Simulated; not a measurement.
# Pt3SiK, r2SCAN: a self-consistent calculation at fixed positions

Program: an electronic-structure code (development build), plane waves with its own PAW datasets. The cell is a known structure type with other elements put in, at an estimated volume. It was generated, and needn't be a real material.

## Input

Lengths are in Å, energies in eV and positions fractional. Keys for the starting density, mixing and convergence are left out.

```yaml
crystal:
  lattice:
    - [4.285399, 0.0, 0.0]
    - [0.0, 4.285399, 0.0]
    - [0.0, 0.0, 5.431724]
  atoms:
    - { symbol: Pt, position: [0.5, 0.5, 0.1201] }
    - { symbol: Si, position: [0.5, 0.5, 0.68] }
    - { symbol: Pt, position: [0.0, 0.5, 0.5209] }
    - { symbol: Pt, position: [0.5, 0.0, 0.5209] }
    - { symbol: K, position: [0.0, 0.0, 0.0] }
kpoints:
  mp_grid: { grid: [4, 4, 4], shift: [0.5, 0.5, 0.5] }
magnetization:
  spin_polarized: false
scf:
  occupations: { method: fermi_dirac }
  lower_state_search: "off"
hamiltonian:
  pseudopotentials: { kind: paw }
  xc: r2scan
basis:
  ecutwfc: 500
```

## Result

- Free energy: -39793.4941 eV per cell, -7958.6988 eV per atom (its zero depends on the PAW datasets)
- Energy extrapolated to zero smearing: -39793.4651 eV per cell
- Valence electrons: 67
- k-points at the start of the run: 6
- Spin: not polarised

Electrons near each atom are the smooth valence density's integral over a sphere (radii in Å: Pt 1.40, Si 1.40, K 1.40). The spheres may overlap, only waves up to 11 Å⁻¹ are summed, and the values aren't ionic charges.

| Atom | Electrons |
|---|---|
| Pt 1 | 16.93 |
| Si 2 | 4.27 |
| Pt 3 | 17.04 |
| Pt 4 | 17.04 |
| K 5 | 7.94 |

Long-wave Fourier components of the smooth valence density, as its integral over the cell times exp(-iG·r), in electrons:

| h k l | d, Å | Re | Im |
|---|---|---|---|
| 0 0 1 | 5.432 | -12.9 | -4.01 |
| 0 1 0 | 4.285 | -9.48 | 0.00 |
| 1 0 0 | 4.285 | -9.48 | 0.00 |
| 0 1 1 | 3.364 | -2.69 | 6.93 |
| 0 1 -1 | 3.364 | -2.69 | -6.93 |
| 1 0 1 | 3.364 | -2.69 | 6.93 |
| 1 0 -1 | 3.364 | -2.69 | -6.93 |
| 1 1 0 | 3.030 | -4.78 | 0.00 |
| 1 -1 0 | 3.030 | -4.78 | 0.00 |
| 0 0 2 | 2.716 | 23.6 | -15.7 |
| 1 1 1 | 2.646 | 30.1 | -8.48 |
| 1 1 -1 | 2.646 | 30.1 | 8.48 |
| 1 -1 1 | 2.646 | 30.1 | -8.48 |
| 1 -1 -1 | 2.646 | 30.1 | 8.48 |

This state isn't known to be the ground state.
